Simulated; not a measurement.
# La2Se4V2O2, r2SCAN: a self-consistent calculation at fixed positions

Program: an electronic-structure code (development build), plane waves with its own PAW datasets. The cell matches entry 7042686 of the Crystallography Open Database, at 0.998 times its volume per atom.

## Input

Lengths are in Å, energies in eV and positions fractional. Keys for the starting density, mixing and convergence are left out.

```yaml
crystal:
  lattice:
    - [0.0, 3.883302, 0.0]
    - [5.852336, -1.941651, 0.0]
    - [0.028213, 0.0, -8.431043]
  atoms:
    - { symbol: La, position: [0.23032, 0.46064, 0.80207] }
    - { symbol: La, position: [0.76968, 0.53936, 0.19793] }
    - { symbol: Se, position: [0.95307, 0.90614, 0.80056] }
    - { symbol: Se, position: [0.04693, 0.09386, 0.19944] }
    - { symbol: Se, position: [0.64068, 0.28136, 0.53517] }
    - { symbol: Se, position: [0.35932, 0.71864, 0.46483] }
    - { symbol: V, position: [0.5, 0.0, 0.0] }
    - { symbol: V, position: [0.0, 0.0, 0.5] }
    - { symbol: O, position: [0.6629, 0.3258, 0.9418] }
    - { symbol: O, position: [0.3371, 0.6742, 0.0582] }
kpoints:
  mp_grid: { grid: [5, 3, 2], shift: [0.5, 0.0, 0.0] }
magnetization:
  spin_polarized: false
scf:
  occupations: { method: fermi_dirac }
  lower_state_search: "off"
hamiltonian:
  pseudopotentials: { kind: paw }
  xc: r2scan
basis:
  ecutwfc: 500
```

## Result

- Free energy: -41428.2717 eV per cell, -4142.8272 eV per atom (its zero depends on the PAW datasets)
- Energy extrapolated to zero smearing: -41428.0759 eV per cell
- Valence electrons: 124
- k-points at the start of the run: 16
- Spin: not polarised

Electrons near each atom are the smooth valence density's integral over a sphere (radii in Å: La 1.40, Se 1.40, V 1.40, O 0.95). The spheres may overlap, only waves up to 11 Å⁻¹ are summed, and the values aren't ionic charges.

| Atom | Electrons |
|---|---|
| La 1 | 8.18 |
| La 2 | 8.18 |
| Se 3 | 15.20 |
| Se 4 | 15.20 |
| Se 5 | 15.18 |
| Se 6 | 15.18 |
| V 7 | 12.33 |
| V 8 | 12.06 |
| O 9 | 5.74 |
| O 10 | 5.74 |

Long-wave Fourier components of the smooth valence density, as its integral over the cell times exp(-iG·r), in electrons:

| h k l | d, Å | Re | Im |
|---|---|---|---|
| 0 0 1 | 8.431 | -3.27 | 0.00 |
| 0 1 0 | 5.852 | 20.0 | 0.00 |
| 0 1 1 | 4.815 | 1.45 | 0.00 |
| 0 1 -1 | 4.800 | 5.05 | 0.00 |
| 0 0 2 | 4.215 | 20.6 | 0.00 |
| 1 0 0 | 3.686 | 4.02 | 0.00 |
| 1 -1 0 | 3.686 | 4.02 | 0.00 |
| 0 1 2 | 3.426 | -8.47 | 0.00 |
| 0 1 -2 | 3.415 | 12.7 | 0.00 |
| 1 0 1 | 3.378 | -5.06 | 0.00 |
| 1 -1 -1 | 3.378 | -5.06 | 0.00 |
| 1 0 -1 | 3.376 | 3.81 | 0.00 |
| 1 -1 1 | 3.376 | 3.82 | 0.00 |
| 0 2 0 | 2.926 | 6.23 | 0.00 |

This state isn't known to be the ground state.
